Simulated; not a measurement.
# Se8Cu4Ce4, PBE: a self-consistent calculation at fixed positions

Program: an electronic-structure code (development build), plane waves with its own PAW datasets. The cell is strained, with displaced atoms. It was generated, and needn't be a real material.

## Input

Lengths are in Å, energies in eV and positions fractional. Keys for the starting density, mixing and convergence are left out.

```yaml
crystal:
  lattice:
    - [6.687766, -0.022907, -0.032629]
    - [-0.025508, 7.41094, 0.018813]
    - [-0.945857, 0.020872, 7.096794]
  atoms:
    - { symbol: Se, position: [0.604254, 0.255568, 0.985162] }
    - { symbol: Se, position: [0.414943, 0.769954, 0.512546] }
    - { symbol: Se, position: [0.470545, 0.725274, 0.029188] }
    - { symbol: Se, position: [0.583909, 0.21965, 0.478745] }
    - { symbol: Se, position: [0.144983, 0.394499, 0.3078] }
    - { symbol: Se, position: [0.91309, 0.884062, 0.209702] }
    - { symbol: Se, position: [0.898826, 0.580896, 0.755739] }
    - { symbol: Se, position: [0.066657, 0.107756, 0.733286] }
    - { symbol: Cu, position: [0.059149, 0.647083, 0.053256] }
    - { symbol: Cu, position: [0.888987, 0.12392, 0.391841] }
    - { symbol: Cu, position: [0.904013, 0.317473, 0.931823] }
    - { symbol: Cu, position: [0.054488, 0.828277, 0.518008] }
    - { symbol: Ce, position: [0.316878, 0.062838, 0.196983] }
    - { symbol: Ce, position: [0.68457, 0.562002, 0.315883] }
    - { symbol: Ce, position: [0.707835, 0.930759, 0.788389] }
    - { symbol: Ce, position: [0.294447, 0.406067, 0.697994] }
kpoints:
  mp_grid: { grid: [3, 3, 3], shift: [0.5, 0.0, 0.0] }
magnetization:
  spin_polarized: false
scf:
  occupations: { method: fermi_dirac }
  lower_state_search: "off"
hamiltonian:
  pseudopotentials: { kind: paw }
  xc: pbe
basis:
  ecutwfc: 420
```

## Result

- Free energy: -96572.3993 eV per cell, -6035.7750 eV per atom (its zero depends on the PAW datasets)
- Energy extrapolated to zero smearing: -96571.8253 eV per cell
- Valence electrons: 252
- k-points at the start of the run: 14
- Spin: not polarised

Electrons near each atom are the smooth valence density's integral over a sphere (radii in Å: Se 1.40, Cu 1.40, Ce 1.40). The spheres may overlap, only waves up to 11 Å⁻¹ are summed, and the values aren't ionic charges.

| Atom | Electrons |
|---|---|
| Se 1 | 15.34 |
| Se 2 | 15.19 |
| Se 3 | 15.17 |
| Se 4 | 15.28 |
| Se 5 | 15.08 |
| Se 6 | 15.34 |
| Se 7 | 15.22 |
| Se 8 | 15.24 |
| Cu 9 | 18.55 |
| Cu 10 | 18.73 |
| Cu 11 | 18.87 |
| Cu 12 | 18.60 |
| Ce 13 | 9.34 |
| Ce 14 | 9.38 |
| Ce 15 | 9.37 |
| Ce 16 | 9.37 |

Long-wave Fourier components of the smooth valence density, as its integral over the cell times exp(-iG·r), in electrons:

| h k l | d, Å | Re | Im |
|---|---|---|---|
| 0 1 0 | 7.411 | 3.65 | -1.53 |
| 0 0 1 | 7.092 | -2.78 | -7.90 |
| 1 0 0 | 6.625 | 44.2 | 14.1 |
| 1 0 -1 | 5.210 | 5.17 | 9.08 |
| 0 1 1 | 5.137 | -19.8 | -7.67 |
| 0 1 -1 | 5.111 | -32.4 | 5.74 |
| 1 -1 0 | 4.954 | -16.5 | 4.84 |
| 1 1 0 | 4.924 | 21.3 | 10.5 |
| 1 0 1 | 4.541 | -3.92 | 13.7 |
| 1 -1 -1 | 4.279 | -26.0 | 4.15 |
| 1 1 -1 | 4.245 | -35.6 | -1.50 |
| 1 -1 1 | 3.874 | -18.2 | -6.83 |
| 1 1 1 | 3.870 | -5.07 | -15.1 |
| 0 2 0 | 3.705 | -42.3 | -7.03 |

This state isn't known to be the ground state.
